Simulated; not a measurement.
# CaB6, PBE: a self-consistent calculation at fixed positions

Program: an electronic-structure code (development build), plane waves with its own PAW datasets. The cell is strained, with displaced atoms. It was generated, and needn't be a real material.

## Input

Lengths are in Å, energies in eV and positions fractional. Keys for the starting density, mixing and convergence are left out.

```yaml
crystal:
  lattice:
    - [4.022932, 0.040413, 0.068286]
    - [0.040413, 4.098915, -0.010649]
    - [0.068286, -0.010649, 3.816916]
  atoms:
    - { symbol: Ca, position: [0.996846, 0.006862, 0.003304] }
    - { symbol: B, position: [0.49014, 0.492901, 0.19743] }
    - { symbol: B, position: [0.502098, 0.508534, 0.795517] }
    - { symbol: B, position: [0.200627, 0.493464, 0.503622] }
    - { symbol: B, position: [0.799857, 0.491275, 0.48809] }
    - { symbol: B, position: [0.502146, 0.206025, 0.498498] }
    - { symbol: B, position: [0.495571, 0.796914, 0.507471] }
kpoints:
  mp_grid: { grid: [5, 5, 5], shift: [0.5, 0.5, 0.0] }
magnetization:
  spin_polarized: false
scf:
  occupations: { method: methfessel_paxton, width: 0.0146 }
  lower_state_search: "off"
hamiltonian:
  pseudopotentials: { kind: paw }
  xc: pbe
basis:
  ecutwfc: 420
```

## Result

- Free energy: -2754.2188 eV per cell, -393.4598 eV per atom (its zero depends on the PAW datasets)
- Energy extrapolated to zero smearing: -2754.2188 eV per cell
- Valence electrons: 28
- k-points at the start of the run: 63
- Spin: not polarised

Electrons near each atom are the smooth valence density's integral over a sphere (radii in Å: Ca 1.40, B 1.15). The spheres may overlap, only waves up to 11 Å⁻¹ are summed, and the values aren't ionic charges.

| Atom | Electrons |
|---|---|
| Ca 1 | 8.46 |
| B 2 | 4.06 |
| B 3 | 4.12 |
| B 4 | 3.92 |
| B 5 | 3.86 |
| B 6 | 3.87 |
| B 7 | 3.77 |

Long-wave Fourier components of the smooth valence density, as its integral over the cell times exp(-iG·r), in electrons:

| h k l | d, Å | Re | Im |
|---|---|---|---|
| 0 1 0 | 4.098 | -0.15 | -0.50 |
| 0 0 1 | 3.815 | 0.16 | -0.14 |
| 1 1 0 | 2.899 | 6.68 | -0.10 |
| 1 -1 0 | 2.842 | 6.39 | 0.46 |
| 1 0 1 | 2.817 | 6.32 | -0.11 |
| 0 1 -1 | 2.801 | 6.52 | -0.03 |
| 0 1 1 | 2.784 | 6.08 | -0.12 |
| 1 0 -1 | 2.720 | 6.00 | 0.31 |
| 1 1 1 | 2.332 | 6.21 | -0.14 |
| 1 -1 1 | 2.311 | 5.92 | 0.21 |
| 1 1 -1 | 2.285 | 5.73 | -0.01 |
| 1 -1 -1 | 2.248 | 5.92 | 0.32 |
| 0 2 0 | 2.049 | 5.15 | -0.18 |
| 2 0 0 | 2.010 | 4.99 | 0.23 |

This state isn't known to be the ground state.
